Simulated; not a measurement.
# SnYb8O6, r2SCAN: a self-consistent calculation at fixed positions

Program: an electronic-structure code (development build), plane waves with its own PAW datasets. The cell is a known structure type with other elements put in, at an estimated volume. It was generated, and needn't be a real material.

## Input

Lengths are in Å, energies in eV and positions fractional. Keys for the starting density, mixing and convergence are left out.

```yaml
crystal:
  lattice:
    - [3.221455, 5.57972, 0.0]
    - [-3.221455, 5.57972, 0.0]
    - [0.0, -3.719813, 6.000725]
  atoms:
    - { symbol: Sn, position: [0.0, 0.0, 0.0] }
    - { symbol: Yb, position: [0.44, 0.11, 0.33] }
    - { symbol: Yb, position: [0.78, 0.44, 0.33] }
    - { symbol: Yb, position: [0.11, 0.78, 0.33] }
    - { symbol: Yb, position: [0.56, 0.89, 0.67] }
    - { symbol: Yb, position: [0.22, 0.56, 0.67] }
    - { symbol: Yb, position: [0.89, 0.22, 0.67] }
    - { symbol: Yb, position: [0.33, 0.33, 0.99] }
    - { symbol: Yb, position: [0.67, 0.67, 0.01] }
    - { symbol: O, position: [0.393, 0.773, 0.249] }
    - { symbol: O, position: [0.083, 0.393, 0.249] }
    - { symbol: O, position: [0.773, 0.083, 0.249] }
    - { symbol: O, position: [0.607, 0.227, 0.751] }
    - { symbol: O, position: [0.917, 0.607, 0.751] }
    - { symbol: O, position: [0.227, 0.917, 0.751] }
kpoints:
  mp_grid: { grid: [4, 4, 3], shift: [0.5, 0.5, 0.5] }
magnetization:
  spin_polarized: false
scf:
  occupations: { method: cold, width: 0.1106 }
  lower_state_search: standard
hamiltonian:
  pseudopotentials: { kind: paw }
  xc: r2scan
basis:
  ecutwfc: 500
```

## Result

- Free energy: -119901.8625 eV per cell, -7993.4575 eV per atom (its zero depends on the PAW datasets)
- Energy extrapolated to zero smearing: -119901.8664 eV per cell
- Valence electrons: 242
- k-points at the start of the run: 24
- Spin: not polarised

Electrons near each atom are the smooth valence density's integral over a sphere (radii in Å: Sn 1.40, Yb 1.40, O 0.95). The spheres may overlap, only waves up to 11 Å⁻¹ are summed, and the values aren't ionic charges.

| Atom | Electrons |
|---|---|
| Sn 1 | 12.49 |
| Yb 2 | 22.60 |
| Yb 3 | 22.60 |
| Yb 4 | 22.60 |
| Yb 5 | 22.60 |
| Yb 6 | 22.60 |
| Yb 7 | 22.60 |
| Yb 8 | 22.33 |
| Yb 9 | 22.33 |
| O 10 | 5.77 |
| O 11 | 5.77 |
| O 12 | 5.77 |
| O 13 | 5.77 |
| O 14 | 5.77 |
| O 15 | 5.77 |

Long-wave Fourier components of the smooth valence density, as its integral over the cell times exp(-iG·r), in electrons:

| h k l | d, Å | Re | Im |
|---|---|---|---|
| 0 0 1 | 6.001 | -7.23 | 0.00 |
| 0 1 0 | 5.330 | -4.90 | 0.00 |
| 1 0 0 | 5.330 | -4.90 | 0.00 |
| 1 1 -1 | 5.330 | -4.90 | 0.00 |
| 0 1 -1 | 4.742 | -8.92 | 0.00 |
| 1 0 -1 | 4.742 | -8.92 | 0.00 |
| 1 1 0 | 4.742 | -8.92 | 0.00 |
| 0 1 1 | 3.503 | -8.36 | 0.00 |
| 1 0 1 | 3.503 | -8.36 | 0.00 |
| 1 1 -2 | 3.503 | -8.36 | 0.00 |
| 1 -1 0 | 3.221 | -22.0 | 0.00 |
| 1 2 -1 | 3.221 | -22.0 | 0.00 |
| 2 1 -1 | 3.221 | -22.0 | 0.00 |
| 1 1 1 | 3.025 | -14.4 | 0.00 |

This state isn't known to be the ground state.
